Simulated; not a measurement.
# Se8Mg2Ag6, r2SCAN: a self-consistent calculation at fixed positions

Program: an electronic-structure code (development build), plane waves with its own PAW datasets. The cell is a known structure type with other elements put in, at an estimated volume, with no exact symmetry. It was generated, and needn't be a real material.

## Input

Lengths are in Å, energies in eV and positions fractional. Keys for the starting density, mixing and convergence are left out.

```yaml
crystal:
  lattice:
    - [7.83568454, -0.02292146, 0.01347463]
    - [-0.01985433, 6.84081818, 0.00143448]
    - [0.01117906, 0.00137412, 6.46487044]
  atoms:
    - { symbol: Se, position: [0.47638, 0.332748, 0.110556] }
    - { symbol: Se, position: [0.98041, 0.636093, 0.675392] }
    - { symbol: Se, position: [0.23233, 0.130043, 0.639047] }
    - { symbol: Se, position: [0.266917, 0.855594, 0.124091] }
    - { symbol: Se, position: [0.757016, 0.120859, 0.66714] }
    - { symbol: Se, position: [0.779205, 0.880267, 0.125283] }
    - { symbol: Mg, position: [0.508206, 0.643312, 0.009797] }
    - { symbol: Mg, position: [0.02829, 0.328756, 0.513755] }
    - { symbol: Ag, position: [0.535086, 0.34344, 0.493761] }
    - { symbol: Ag, position: [0.998071, 0.636182, 0.989891] }
    - { symbol: Se, position: [0.477813, 0.662342, 0.660233] }
    - { symbol: Se, position: [0.968255, 0.325075, 0.181965] }
    - { symbol: Ag, position: [0.241625, 0.145921, 0.009087] }
    - { symbol: Ag, position: [0.244582, 0.818623, 0.471034] }
    - { symbol: Ag, position: [0.735129, 0.183627, 0.003005] }
    - { symbol: Ag, position: [0.749748, 0.857546, 0.498665] }
kpoints:
  mp_grid: { grid: [3, 3, 3], shift: [0.0, 0.5, 0.5] }
magnetization:
  spin_polarized: false
scf:
  occupations: { method: fermi_dirac }
  lower_state_search: "off"
hamiltonian:
  pseudopotentials: { kind: paw }
  xc: r2scan
basis:
  ecutwfc: 500
```

## Result

- Free energy: -93297.3454 eV per cell, -5831.0841 eV per atom (its zero depends on the PAW datasets)
- Energy extrapolated to zero smearing: -93297.1860 eV per cell
- Valence electrons: 262
- k-points at the start of the run: 14
- Spin: not polarised

Electrons near each atom are the smooth valence density's integral over a sphere (radii in Å: Se 1.40, Mg 1.40, Ag 1.40). The spheres may overlap, only waves up to 11 Å⁻¹ are summed, and the values aren't ionic charges.

| Atom | Electrons |
|---|---|
| Se 1 | 15.44 |
| Se 2 | 15.67 |
| Se 3 | 15.30 |
| Se 4 | 15.61 |
| Se 5 | 15.68 |
| Se 6 | 15.31 |
| Mg 7 | 9.42 |
| Mg 8 | 9.58 |
| Ag 9 | 18.11 |
| Ag 10 | 18.59 |
| Se 11 | 15.25 |
| Se 12 | 15.36 |
| Ag 13 | 18.58 |
| Ag 14 | 18.35 |
| Ag 15 | 18.68 |
| Ag 16 | 18.46 |

Long-wave Fourier components of the smooth valence density, as its integral over the cell times exp(-iG·r), in electrons:

| h k l | d, Å | Re | Im |
|---|---|---|---|
| 1 0 0 | 7.835 | 3.50 | 3.24 |
| 0 1 0 | 6.841 | 13.9 | -4.02 |
| 0 0 1 | 6.465 | 7.04 | 2.11 |
| 1 -1 0 | 5.168 | -6.38 | -10.0 |
| 1 1 0 | 5.138 | 7.98 | 10.2 |
| 1 0 1 | 4.995 | 6.36 | 0.61 |
| 1 0 -1 | 4.978 | 12.9 | -0.90 |
| 0 1 1 | 4.700 | -7.26 | -17.8 |
| 0 1 -1 | 4.698 | 5.12 | -10.7 |
| 1 -1 1 | 4.041 | -8.47 | -8.15 |
| 1 -1 -1 | 4.033 | -5.94 | -11.3 |
| 1 1 1 | 4.028 | -10.1 | -2.07 |
| 1 1 -1 | 4.018 | -3.56 | 8.26 |
| 2 0 0 | 3.918 | -15.8 | 5.85 |

This state isn't known to be the ground state.
